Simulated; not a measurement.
# Ga3Nb, HSE06: a self-consistent calculation at fixed positions

Program: an electronic-structure code (development build), plane waves with its own PAW datasets. The cell is strained, with displaced atoms. It was generated, and needn't be a real material.

## Input

Lengths are in Å, energies in eV and positions fractional. Keys for the starting density, mixing and convergence are left out.

```yaml
crystal:
  lattice:
    - [0.054511, 3.78262, -0.044097]
    - [3.880068, 0.054511, -0.011031]
    - [1.980008, 1.969411, -4.298585]
  atoms:
    - { symbol: Ga, position: [0.518291, 0.502137, 0.982622] }
    - { symbol: Nb, position: [0.022617, 0.018617, 0.989576], spin: 1.0 }
    - { symbol: Ga, position: [0.752055, 0.270583, 0.484147] }
    - { symbol: Ga, position: [0.247812, 0.751012, 0.474355] }
kpoints:
  mp_grid: { grid: [5, 5, 4], shift: [0, 0, 0] }
magnetization:
  spin_polarized: true
scf:
  occupations: { method: methfessel_paxton, width: 0.1416 }
hamiltonian:
  pseudopotentials: { kind: paw }
  xc: hse06
basis:
  ecutwfc: 420
```

## Result

- Free energy: -15906.0360 eV per cell, -3976.5090 eV per atom (its zero depends on the PAW datasets)
- Energy extrapolated to zero smearing: -15906.0361 eV per cell
- Valence electrons: 52
- k-points at the start of the run: 51
- Spin: collinear, with every site's spin moment under 0.01 μB

Electrons near each atom are the smooth valence density's integral over a sphere (radii in Å: Ga 1.40, Nb 1.40). The spheres may overlap, only waves up to 11 Å⁻¹ are summed, and the values aren't ionic charges.

| Atom | Electrons |
|---|---|
| Ga 1 | 12.24 |
| Nb 2 | 11.42 |
| Ga 3 | 12.23 |
| Ga 4 | 12.23 |

Long-wave Fourier components of the smooth valence density, as its integral over the cell times exp(-iG·r), in electrons:

| h k l | d, Å | Re | Im |
|---|---|---|---|
| 0 0 1 | 4.270 | -1.35 | -1.01 |
| 0 1 1 | 3.539 | 0.04 | -1.26 |
| 0 1 0 | 3.525 | -3.09 | -0.73 |
| 1 0 1 | 3.487 | -2.74 | -0.69 |
| 1 0 0 | 3.428 | -1.68 | 0.00 |
| 1 1 1 | 2.747 | -2.53 | -2.45 |
| 1 -1 0 | 2.670 | -2.64 | -2.17 |
| 1 1 2 | 2.332 | 27.6 | 3.05 |
| 0 1 2 | 2.301 | -4.83 | -1.88 |
| 1 0 2 | 2.300 | -1.96 | -0.54 |
| 0 1 -1 | 2.289 | -2.69 | 0.02 |
| 1 1 0 | 2.288 | 27.3 | -3.19 |
| 1 -1 1 | 2.277 | 27.2 | 3.26 |
| 1 -1 -1 | 2.251 | 26.9 | -2.92 |

This state isn't known to be the ground state.
